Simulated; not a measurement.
# F, a composed functional: a self-consistent calculation at fixed positions

Program: an electronic-structure code (development build), plane waves with its own PAW datasets. The system is an isolated atom, molecule or cluster in a periodic box.

## Input

Lengths are in Å, energies in eV and positions fractional. Keys for the starting density, mixing and convergence are left out.

```yaml
crystal:
  lattice:
    - [9.410562, 0.0, 0.0]
    - [0.0, 10.48038, 0.0]
    - [0.0, 0.0, 10.939859]
  atoms:
    - { symbol: F, position: [0.991616, 0.456603, 0.818638] }
kpoints:
  mp_grid: { grid: [1, 1, 1], shift: [0.0, 0.0, 0.0] }
magnetization:
  spin_polarized: false
scf:
  occupations: { method: fermi_dirac }
  lower_state_search: "off"
hamiltonian:
  pseudopotentials: { kind: paw }
  xc: { exchange: r2scan, correlation: pbe }
basis:
  ecutwfc: 500
```

## Result

- Free energy: -804.7518 eV per cell, -804.7518 eV per atom (its zero depends on the PAW datasets)
- Energy extrapolated to zero smearing: -804.6166 eV per cell
- Valence electrons: 7
- k-points at the start of the run: 1
- Spin: not polarised

Electrons near each atom are the smooth valence density's integral over a sphere (radii in Å: F 0.96). The spheres may overlap, only waves up to 11 Å⁻¹ are summed, and the values aren't ionic charges.

| Atom | Electrons |
|---|---|
| F 1 | 6.28 |

Long-wave Fourier components of the smooth valence density, as its integral over the cell times exp(-iG·r), in electrons:

| h k l | d, Å | Re | Im |
|---|---|---|---|
| 0 0 1 | 10.940 | 2.86 | 6.22 |
| 0 1 0 | 10.480 | -6.57 | -1.84 |
| 1 0 0 | 9.411 | 6.78 | 0.36 |
| 0 1 1 | 7.568 | -1.05 | -6.60 |
| 0 1 -1 | 7.568 | -4.32 | 5.09 |
| 1 0 1 | 7.134 | 2.45 | 6.17 |
| 1 0 -1 | 7.134 | 3.09 | -5.87 |
| 1 1 0 | 7.002 | -6.28 | -2.12 |
| 1 -1 0 | 7.002 | -6.46 | 1.45 |
| 1 1 1 | 5.897 | -0.69 | -6.44 |
| 1 1 -1 | 5.897 | -4.45 | 4.71 |
| 1 -1 1 | 5.897 | -3.93 | -5.16 |
| 1 -1 -1 | 5.897 | -1.36 | 6.34 |
| 0 0 2 | 5.470 | -4.16 | 4.86 |

This state isn't known to be the ground state.
